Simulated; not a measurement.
# F4Ni2, revPBE0: a self-consistent calculation at fixed positions

Program: an electronic-structure code (development build), plane waves with its own PAW datasets. The cell is strained, with displaced atoms. It was generated, and needn't be a real material.

## Input

Lengths are in Å, energies in eV and positions fractional. Keys for the starting density, mixing and convergence are left out.

```yaml
crystal:
  lattice:
    - [4.600197, -0.088177, 0.028692]
    - [-0.088177, 4.585923, 0.035532]
    - [0.019028, 0.023564, 2.985369]
  atoms:
    - { symbol: F, position: [0.304883, 0.300486, 0.003837] }
    - { symbol: F, position: [0.181001, 0.800769, 0.49453] }
    - { symbol: F, position: [0.702163, 0.693804, 0.990211] }
    - { symbol: F, position: [0.799998, 0.196977, 0.501028] }
    - { symbol: Ni, position: [0.00874, 0.988779, 0.002026], spin: 2.0 }
    - { symbol: Ni, position: [0.498622, 0.496706, 0.512681], spin: 2.0 }
kpoints:
  mp_grid: { grid: [4, 4, 6], shift: [0, 0, 0] }
magnetization:
  spin_polarized: true
scf:
  occupations: { method: fermi_dirac }
hamiltonian:
  pseudopotentials: { kind: paw }
  xc: revpbe0
total_charge: -1
basis:
  ecutwfc: 420
```

## Result

- Free energy: -14910.1428 eV per cell, -2485.0238 eV per atom (its zero depends on the PAW datasets)
- Energy extrapolated to zero smearing: -14910.1423 eV per cell
- Valence electrons: 65
- k-points at the start of the run: 52
- Spin: collinear
- Total spin moment of the cell: about 3.0 μB

Electrons near each atom are the smooth valence density's integral over a sphere (radii in Å: F 0.96, Ni 1.38). The spheres may overlap, only waves up to 11 Å⁻¹ are summed, and the values aren't ionic charges. The spin moments are the program's own, from other spheres that don't overlap.

| Atom | Electrons | Spin moment, μB |
|---|---|---|
| F 1 | 6.86 | 0.07 |
| F 2 | 6.86 | 0.07 |
| F 3 | 6.86 | 0.07 |
| F 4 | 6.83 | 0.08 |
| Ni 5 | 18.21 | 1.53 |
| Ni 6 | 18.26 | 1.10 |

Long-wave Fourier components of the smooth valence density, as its integral over the cell times exp(-iG·r), in electrons:

| h k l | d, Å | Re | Im |
|---|---|---|---|
| 1 0 0 | 4.597 | 0.43 | -0.60 |
| 0 1 0 | 4.583 | -0.30 | 0.71 |
| 1 -1 0 | 3.310 | 30.9 | -2.84 |
| 1 1 0 | 3.185 | 30.2 | 1.42 |
| 0 0 1 | 2.985 | -0.21 | 0.97 |
| 0 1 1 | 2.520 | 18.3 | -0.23 |
| 1 0 1 | 2.519 | 17.6 | -2.00 |
| 1 0 -1 | 2.489 | 18.6 | 0.55 |
| 0 1 -1 | 2.483 | 18.5 | 2.30 |
| 2 0 0 | 2.299 | 9.42 | -1.56 |
| 0 2 0 | 2.292 | 8.88 | 1.77 |
| 1 -1 -1 | 2.219 | 15.7 | -2.33 |
| 1 -1 1 | 2.214 | 15.4 | -0.26 |
| 1 1 1 | 2.200 | -15.8 | -0.20 |

This state isn't known to be the ground state.
